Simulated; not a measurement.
# Rb2CoF6V, a composed functional: a self-consistent calculation at fixed positions

Program: an electronic-structure code (development build), plane waves with its own PAW datasets. The cell is a known structure type with other elements put in, then strained and with its atoms displaced. It was generated, and needn't be a real material.

## Input

Lengths are in Å, energies in eV and positions fractional. Keys for the starting density, mixing and convergence are left out.

```yaml
crystal:
  lattice:
    - [0.033745, 4.219109, 4.164706]
    - [4.362463, -0.006013, 4.204464]
    - [4.242475, 4.138879, 0.113974]
  atoms:
    - { symbol: Rb, position: [0.223034, 0.273651, 0.253655] }
    - { symbol: Rb, position: [0.724244, 0.781401, 0.715254] }
    - { symbol: Co, position: [0.516881, 0.514695, 0.482721] }
    - { symbol: F, position: [0.809348, 0.22661, 0.155109] }
    - { symbol: F, position: [0.24547, 0.736932, 0.274386] }
    - { symbol: F, position: [0.174232, 0.74284, 0.839411] }
    - { symbol: F, position: [0.812497, 0.246625, 0.703538] }
    - { symbol: F, position: [0.290903, 0.201894, 0.763692] }
    - { symbol: F, position: [0.799243, 0.759641, 0.232298] }
    - { symbol: V, position: [0.978591, 0.022455, 0.98884] }
kpoints:
  mp_grid: { grid: [4, 4, 4], shift: [0.0, 0.0, 0.5] }
magnetization:
  spin_polarized: false
scf:
  occupations: { method: gaussian, width: 0.0122 }
  lower_state_search: "off"
hamiltonian:
  pseudopotentials: { kind: paw }
  xc: { exchange: r2scan, correlation: pbe }
basis:
  ecutwfc: 500
```

## Result

- Free energy: -19466.4041 eV per cell, -1946.6404 eV per atom (its zero depends on the PAW datasets)
- Energy extrapolated to zero smearing: -19466.4041 eV per cell
- Valence electrons: 90
- k-points at the start of the run: 32
- Spin: not polarised

Electrons near each atom are the smooth valence density's integral over a sphere (radii in Å: Rb 1.40, Co 1.39, F 0.96, V 1.40). The spheres may overlap, only waves up to 11 Å⁻¹ are summed, and the values aren't ionic charges.

| Atom | Electrons |
|---|---|
| Rb 1 | 7.53 |
| Rb 2 | 7.51 |
| Co 3 | 16.16 |
| F 4 | 6.91 |
| F 5 | 6.74 |
| F 6 | 6.78 |
| F 7 | 6.79 |
| F 8 | 6.75 |
| F 9 | 6.81 |
| V 10 | 14.07 |

Long-wave Fourier components of the smooth valence density, as its integral over the cell times exp(-iG·r), in electrons:

| h k l | d, Å | Re | Im |
|---|---|---|---|
| 0 1 0 | 4.907 | -1.57 | 0.28 |
| 1 1 1 | 4.901 | 1.02 | 2.34 |
| 1 0 0 | 4.848 | 3.90 | 2.50 |
| 0 0 1 | 4.725 | -0.42 | -1.03 |
| 0 1 1 | 4.283 | 27.3 | 2.48 |
| 1 0 1 | 4.181 | 24.7 | -2.05 |
| 1 1 0 | 4.125 | 23.7 | -0.67 |
| 1 2 1 | 3.027 | 19.3 | -6.18 |
| 1 -1 0 | 3.023 | 18.2 | 3.54 |
| 2 1 1 | 2.964 | 18.5 | 10.7 |
| 1 1 2 | 2.961 | 21.0 | -0.11 |
| 1 0 -1 | 2.918 | 21.5 | -1.14 |
| 0 1 -1 | 2.910 | 16.2 | -6.54 |
| 0 2 1 | 2.605 | -5.72 | -1.31 |

This state isn't known to be the ground state.
